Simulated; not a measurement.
# Ti4B8, a composed functional: a self-consistent calculation at fixed positions

Program: an electronic-structure code (development build), plane waves with its own PAW datasets. The cell is strained, with displaced atoms. It was generated, and needn't be a real material.

## Input

Lengths are in Å, energies in eV and positions fractional. Keys for the starting density, mixing and convergence are left out.

```yaml
crystal:
  lattice:
    - [4.504524, 2.741127, -0.066258]
    - [-2.870213, 5.252232, -0.025847]
    - [-0.028486, -0.032386, 3.253273]
  atoms:
    - { symbol: Ti, position: [0.021291, 0.984128, 0.017943] }
    - { symbol: Ti, position: [0.992307, 0.475737, 0.937217] }
    - { symbol: Ti, position: [0.498921, 0.79195, 0.008339] }
    - { symbol: Ti, position: [0.488226, 0.252898, 0.93654] }
    - { symbol: B, position: [0.174664, 0.259748, 0.424141] }
    - { symbol: B, position: [0.153301, 0.752413, 0.525456] }
    - { symbol: B, position: [0.66222, 0.030738, 0.480678] }
    - { symbol: B, position: [0.685628, 0.50922, 0.513582] }
    - { symbol: B, position: [0.309862, 0.468987, 0.466296] }
    - { symbol: B, position: [0.366179, 0.971738, 0.434734] }
    - { symbol: B, position: [0.784974, 0.258179, 0.475212] }
    - { symbol: B, position: [0.832286, 0.761486, 0.486079] }
kpoints:
  mp_grid: { grid: [4, 3, 6], shift: [0.0, 0.0, 0.5] }
magnetization:
  spin_polarized: false
scf:
  occupations: { method: fermi_dirac }
  lower_state_search: "off"
hamiltonian:
  pseudopotentials: { kind: paw }
  xc: { exchange: pbe, correlation: pbe }
basis:
  ecutwfc: 420
```

## Result

- Free energy: -11253.2995 eV per cell, -937.7750 eV per atom (its zero depends on the PAW datasets)
- Energy extrapolated to zero smearing: -11253.2673 eV per cell
- Valence electrons: 72
- k-points at the start of the run: 36
- Spin: not polarised

Electrons near each atom are the smooth valence density's integral over a sphere (radii in Å: Ti 1.40, B 1.15). The spheres may overlap, only waves up to 11 Å⁻¹ are summed, and the values aren't ionic charges.

| Atom | Electrons |
|---|---|
| Ti 1 | 11.47 |
| Ti 2 | 11.55 |
| Ti 3 | 11.67 |
| Ti 4 | 11.67 |
| B 5 | 3.53 |
| B 6 | 3.38 |
| B 7 | 3.78 |
| B 8 | 3.45 |
| B 9 | 3.51 |
| B 10 | 3.69 |
| B 11 | 3.67 |
| B 12 | 3.42 |

Long-wave Fourier components of the smooth valence density, as its integral over the cell times exp(-iG·r), in electrons:

| h k l | d, Å | Re | Im |
|---|---|---|---|
| 0 1 0 | 5.979 | 2.52 | -1.30 |
| 1 0 0 | 5.266 | -0.59 | -1.13 |
| 1 1 0 | 4.046 | -3.27 | -0.63 |
| 1 -1 0 | 3.864 | -2.78 | -1.93 |
| 0 0 1 | 3.252 | 17.6 | 2.84 |
| 0 2 0 | 2.989 | 0.23 | 8.68 |
| 0 1 -1 | 2.866 | -0.29 | 4.37 |
| 0 1 1 | 2.848 | 5.09 | -4.03 |
| 1 0 -1 | 2.798 | 0.95 | -1.50 |
| 1 0 1 | 2.737 | -0.54 | -1.85 |
| 1 2 0 | 2.653 | 22.0 | -0.27 |
| 2 0 0 | 2.633 | 20.7 | -0.56 |
| 1 1 -1 | 2.566 | 1.46 | -0.14 |
| 1 -2 0 | 2.549 | 18.7 | 0.21 |

This state isn't known to be the ground state.
